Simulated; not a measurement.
# Nb5Sr2O9, r2SCAN: a self-consistent calculation at fixed positions

Program: an electronic-structure code (development build), plane waves with its own PAW datasets. The cell is disordered. It was generated, and needn't be a real material.

## Input

Lengths are in Å, energies in eV and positions fractional. Keys for the starting density, mixing and convergence are left out.

```yaml
crystal:
  lattice:
    - [6.947605, -0.066647, 1.006078]
    - [-2.186987, 5.470129, 0.100661]
    - [0.317646, -0.293278, 6.024955]
  atoms:
    - { symbol: Nb, position: [0.909403, 0.073841, 0.688784] }
    - { symbol: Nb, position: [0.086179, 0.652172, 0.122532] }
    - { symbol: Nb, position: [0.188827, 0.819404, 0.666178] }
    - { symbol: Nb, position: [0.241408, 0.434696, 0.40254] }
    - { symbol: Nb, position: [0.757424, 0.445109, 0.853871] }
    - { symbol: Sr, position: [0.46035, 0.100219, 0.237194] }
    - { symbol: Sr, position: [0.704766, 0.765106, 0.319899] }
    - { symbol: O, position: [0.695435, 0.159833, 0.503639] }
    - { symbol: O, position: [0.421817, 0.806007, 0.931222] }
    - { symbol: O, position: [0.250628, 0.263128, 0.728958] }
    - { symbol: O, position: [0.303291, 0.110715, 0.91732] }
    - { symbol: O, position: [0.92644, 0.83582, 0.94691] }
    - { symbol: O, position: [0.489494, 0.184112, 0.68232] }
    - { symbol: O, position: [0.488769, 0.451895, 0.606767] }
    - { symbol: O, position: [0.944041, 0.524877, 0.492441] }
    - { symbol: O, position: [0.621371, 0.728573, 0.813518] }
kpoints:
  mp_grid: { grid: [3, 4, 3], shift: [0.0, 0.0, 0.0] }
magnetization:
  spin_polarized: false
scf:
  occupations: { method: fermi_dirac }
  lower_state_search: "off"
hamiltonian:
  pseudopotentials: { kind: paw }
  xc: r2scan
basis:
  ecutwfc: 500
```

## Result

- Free energy: -35021.8751 eV per cell, -2188.8672 eV per atom (its zero depends on the PAW datasets)
- Energy extrapolated to zero smearing: -35021.6764 eV per cell
- Valence electrons: 139
- k-points at the start of the run: 19
- Spin: not polarised

Electrons near each atom are the smooth valence density's integral over a sphere (radii in Å: Nb 1.40, Sr 1.40, O 0.95). The spheres may overlap, only waves up to 11 Å⁻¹ are summed, and the values aren't ionic charges.

| Atom | Electrons |
|---|---|
| Nb 1 | 11.29 |
| Nb 2 | 11.25 |
| Nb 3 | 11.29 |
| Nb 4 | 11.46 |
| Nb 5 | 11.20 |
| Sr 6 | 8.31 |
| Sr 7 | 8.22 |
| O 8 | 5.63 |
| O 9 | 5.54 |
| O 10 | 5.63 |
| O 11 | 5.62 |
| O 12 | 5.71 |
| O 13 | 5.61 |
| O 14 | 5.59 |
| O 15 | 5.62 |
| O 16 | 5.57 |

Long-wave Fourier components of the smooth valence density, as its integral over the cell times exp(-iG·r), in electrons:

| h k l | d, Å | Re | Im |
|---|---|---|---|
| 1 0 0 | 6.391 | 0.32 | -4.90 |
| 0 0 1 | 5.922 | -7.85 | 24.9 |
| 0 1 0 | 5.463 | -2.70 | 4.66 |
| 1 -1 0 | 5.221 | -3.93 | -13.7 |
| 1 0 1 | 4.830 | -2.82 | 1.70 |
| 1 -1 1 | 4.196 | 5.31 | -3.98 |
| 0 1 1 | 4.072 | 13.5 | 23.6 |
| 1 0 -1 | 3.980 | 5.20 | 1.05 |
| 0 1 -1 | 3.960 | -1.84 | 7.36 |
| 1 -1 -1 | 3.686 | -9.28 | -22.2 |
| 1 1 0 | 3.551 | -6.51 | 11.5 |
| 2 -1 0 | 3.355 | -7.06 | 5.45 |
| 1 1 1 | 3.228 | 9.63 | 5.42 |
| 2 0 0 | 3.196 | -6.74 | 1.76 |

This state isn't known to be the ground state.
